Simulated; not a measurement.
# Mn4Ge4Y4Si2Ru2Sm2, PBE: a self-consistent calculation at fixed positions

Program: an electronic-structure code (development build), plane waves with its own PAW datasets. The cell is a stack of two films. It was generated, and needn't be a real material.

## Input

Lengths are in Å, energies in eV and positions fractional. Keys for the starting density, mixing and convergence are left out.

```yaml
crystal:
  lattice:
    - [4.217322, 0.021095, 0.017932]
    - [-0.034935, -6.716926, 0.101632]
    - [0.057346, -0.196252, 14.31252]
  atoms:
    - { symbol: Mn, position: [0.484448, 0.127526, 0.190586] }
    - { symbol: Mn, position: [0.971616, 0.320408, 0.504597] }
    - { symbol: Mn, position: [0.474751, 0.635947, 0.431373] }
    - { symbol: Mn, position: [0.95685, 0.834551, 0.130574] }
    - { symbol: Ge, position: [0.470085, 0.255247, 0.389262] }
    - { symbol: Ge, position: [0.986034, 0.205021, 0.080341] }
    - { symbol: Ge, position: [0.468223, 0.726984, 0.241191] }
    - { symbol: Ge, position: [0.962472, 0.721937, 0.544853] }
    - { symbol: "Y", position: [0.495136, 0.99868, 0.585365] }
    - { symbol: "Y", position: [0.984155, 0.447843, 0.261662] }
    - { symbol: "Y", position: [0.470053, 0.500263, 0.045316] }
    - { symbol: "Y", position: [0.994038, 0.965073, 0.350743] }
    - { symbol: Si, position: [0.614997, 0.447744, 0.87976] }
    - { symbol: Si, position: [0.131599, 0.0901, 0.730049] }
    - { symbol: Ru, position: [0.139259, 0.256448, 0.891957] }
    - { symbol: Ru, position: [0.654271, 0.273121, 0.720759] }
    - { symbol: Sm, position: [0.637212, 0.952018, 0.881107] }
    - { symbol: Sm, position: [0.136925, 0.601399, 0.720511] }
kpoints:
  mp_grid: { grid: [4, 3, 2], shift: [0.0, 0.5, 0.0] }
magnetization:
  spin_polarized: false
scf:
  occupations: { method: fermi_dirac }
  lower_state_search: "off"
hamiltonian:
  pseudopotentials: { kind: paw }
  xc: pbe
basis:
  ecutwfc: 420
```

## Result

- Free energy: -77678.5455 eV per cell, -4315.4747 eV per atom (its zero depends on the PAW datasets)
- Energy extrapolated to zero smearing: -77677.3548 eV per cell
- Valence electrons: 232
- k-points at the start of the run: 14
- Spin: not polarised

Electrons near each atom are the smooth valence density's integral over a sphere (radii in Å: Mn 1.40, Ge 1.40, Y 1.40, Si 1.40, Ru 1.40, Sm 1.40). The spheres may overlap, only waves up to 11 Å⁻¹ are summed, and the values aren't ionic charges.

| Atom | Electrons |
|---|---|
| Mn 1 | 14.18 |
| Mn 2 | 14.03 |
| Mn 3 | 14.15 |
| Mn 4 | 14.16 |
| Ge 5 | 12.99 |
| Ge 6 | 12.97 |
| Ge 7 | 13.03 |
| Ge 8 | 13.01 |
| Y 9 | 8.97 |
| Y 10 | 8.91 |
| Y 11 | 8.96 |
| Y 12 | 8.86 |
| Si 13 | 3.56 |
| Si 14 | 3.52 |
| Ru 15 | 15.16 |
| Ru 16 | 15.19 |
| Sm 17 | 13.68 |
| Sm 18 | 13.72 |

Long-wave Fourier components of the smooth valence density, as its integral over the cell times exp(-iG·r), in electrons:

| h k l | d, Å | Re | Im |
|---|---|---|---|
| 0 0 1 | 14.307 | -9.52 | -14.9 |
| 0 0 2 | 7.154 | -6.06 | -2.91 |
| 0 1 0 | 6.715 | 0.01 | -19.9 |
| 0 1 1 | 6.147 | 27.9 | -19.1 |
| 0 1 -1 | 6.012 | 3.58 | -7.47 |
| 0 1 2 | 4.968 | 8.19 | -7.71 |
| 0 1 -2 | 4.827 | -17.5 | 1.42 |
| 0 0 3 | 4.769 | -27.4 | -8.84 |
| 1 0 0 | 4.217 | 0.49 | 1.58 |
| 1 0 1 | 4.054 | 0.15 | 9.86 |
| 1 0 -1 | 4.036 | 7.47 | -10.4 |
| 0 1 3 | 3.942 | -26.5 | 12.5 |
| 0 1 -3 | 3.836 | 1.27 | -23.4 |
| 1 0 2 | 3.646 | 24.1 | -19.0 |

This state isn't known to be the ground state.
